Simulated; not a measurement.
# RhO3Y, PBE +U: a self-consistent calculation at fixed positions

Program: an electronic-structure code (development build), plane waves with its own PAW datasets. The cell is a known structure type with other elements put in, at an estimated volume. It was generated, and needn't be a real material.

## Input

Lengths are in Å, energies in eV and positions fractional. Keys for the starting density, mixing and convergence are left out.

```yaml
crystal:
  lattice:
    - [4.15233378, 0.0, 0.0]
    - [0.0, 4.15233378, 0.0]
    - [0.0, 0.0, 4.15233378]
  atoms:
    - { symbol: Rh, position: [0.0, 0.0, 0.0], spin: 4.0 }
    - { symbol: O, position: [0.5, 0.0, 0.0] }
    - { symbol: O, position: [0.0, 0.5, 0.0] }
    - { symbol: O, position: [0.0, 0.0, 0.5] }
    - { symbol: "Y", position: [0.5, 0.5, 0.5] }
kpoints:
  mp_grid: { grid: [4, 4, 4], shift: [0.5, 0.5, 0.5] }
magnetization:
  spin_polarized: true
scf:
  occupations: { method: gaussian, width: 0.015 }
hamiltonian:
  pseudopotentials: { kind: paw }
  xc: pbe
  hubbard:
    projectors: all-electron-ortho-atomic
    sites: [{ species: Rh, l: d, u_eff: 2.92 }]
basis:
  ecutwfc: 420
```

## Result

- Free energy: -11952.1583 eV per cell, -2390.4317 eV per atom (its zero depends on the PAW datasets)
- Energy extrapolated to zero smearing: -11952.1583 eV per cell
- Valence electrons: 46
- k-points at the start of the run: 32 (the crystal's symmetry wasn't imposed)
- Spin: collinear, with every site's spin moment under 0.01 μB

Electrons near each atom are the smooth valence density's integral over a sphere (radii in Å: Rh 1.40, O 0.95, Y 1.40). The spheres may overlap, only waves up to 11 Å⁻¹ are summed, and the values aren't ionic charges.

| Atom | Electrons |
|---|---|
| Rh 1 | 16.40 |
| O 2 | 5.58 |
| O 3 | 5.58 |
| O 4 | 5.58 |
| Y 5 | 8.41 |

Eigenvalues of the Hubbard occupation matrices (spin up; spin down):

- Rh 1 4d: 0.39 0.39 0.99 0.99 0.99; 0.39 0.39 0.99 0.99 0.99

Long-wave Fourier components of the smooth valence density, as the integral over the cell of the density times exp(-iG·r), in electrons:

| h k l | d, Å | Re | Im |
|---|---|---|---|
| 0 0 1 | 4.152 | 11.3 | 0.00 |
| 0 1 0 | 4.152 | 11.3 | 0.00 |
| 1 0 0 | 4.152 | 11.3 | 0.00 |
| 0 1 1 | 2.936 | 10.9 | 0.00 |
| 0 1 -1 | 2.936 | 10.9 | 0.00 |
| 1 0 1 | 2.936 | 10.9 | 0.00 |
| 1 0 -1 | 2.936 | 10.9 | 0.00 |
| 1 1 0 | 2.936 | 10.9 | 0.00 |
| 1 -1 0 | 2.936 | 10.9 | 0.00 |
| 1 1 1 | 2.397 | -6.48 | 0.00 |
| 1 1 -1 | 2.397 | -6.48 | 0.00 |
| 1 -1 1 | 2.397 | -6.48 | 0.00 |
| 1 -1 -1 | 2.397 | -6.48 | 0.00 |
| 0 0 2 | 2.076 | 19.4 | 0.00 |

This state isn't known to be the ground state.
